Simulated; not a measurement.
# Nb2Li2, PBE: a self-consistent calculation at fixed positions

Program: an electronic-structure code (development build), plane waves with its own PAW datasets. The cell is a known structure type with other elements put in, at an estimated volume. It was generated, and needn't be a real material.

## Input

Lengths are in Å, energies in eV and positions fractional. Keys for the starting density, mixing and convergence are left out.

```yaml
crystal:
  lattice:
    - [0.0, 3.09525434, 0.0]
    - [3.09525434, 0.0, 0.0]
    - [1.54762667, 1.54762667, -5.29684118]
  atoms:
    - { symbol: Nb, position: [0.0, 0.0, 0.0] }
    - { symbol: Nb, position: [0.75, 0.25, 0.5] }
    - { symbol: Li, position: [0.5, 0.5, 0.0] }
    - { symbol: Li, position: [0.25, 0.75, 0.5] }
kpoints:
  mp_grid: { grid: [6, 6, 4], shift: [0.5, 0.5, 0.5] }
magnetization:
  spin_polarized: false
scf:
  occupations: { method: fermi_dirac }
  lower_state_search: "off"
hamiltonian:
  pseudopotentials: { kind: paw }
  xc: pbe
basis:
  ecutwfc: 420
```

## Result

- Free energy: -9507.1520 eV per cell, -2376.7880 eV per atom (its zero depends on the PAW datasets)
- Energy extrapolated to zero smearing: -9507.0890 eV per cell
- Valence electrons: 32
- k-points at the start of the run: 42
- Spin: not polarised

Electrons near each atom are the smooth valence density's integral over a sphere (radii in Å: Nb 1.40, Li 1.40). The spheres may overlap, only waves up to 11 Å⁻¹ are summed, and the values aren't ionic charges.

| Atom | Electrons |
|---|---|
| Nb 1 | 11.57 |
| Nb 2 | 11.57 |
| Li 3 | 4.55 |
| Li 4 | 4.55 |

Long-wave Fourier components of the smooth valence density, as its integral over the cell times exp(-iG·r), in electrons:

| h k l | d, Å | Re | Im |
|---|---|---|---|
| 0 1 0 | 2.971 | 4.81 | -4.81 |
| 1 0 0 | 2.971 | 4.81 | 4.81 |
| 0 1 1 | 2.971 | 4.81 | 4.81 |
| 1 0 1 | 2.971 | 4.81 | -4.81 |
| 0 0 2 | 2.648 | 15.3 | 0.00 |
| 0 1 2 | 2.328 | 3.19 | -3.19 |
| 1 0 2 | 2.328 | 3.19 | 3.19 |
| 0 1 -1 | 2.328 | 3.19 | 3.19 |
| 1 0 -1 | 2.328 | 3.19 | -3.19 |
| 1 -1 1 | 2.023 | 10.4 | 0.00 |
| 1 -1 -1 | 2.023 | 10.4 | 0.00 |
| 1 1 2 | 2.023 | 10.4 | 0.00 |
| 1 1 0 | 2.023 | 10.4 | 0.00 |
| 1 0 3 | 1.748 | 1.57 | -1.57 |

This state isn't known to be the ground state.
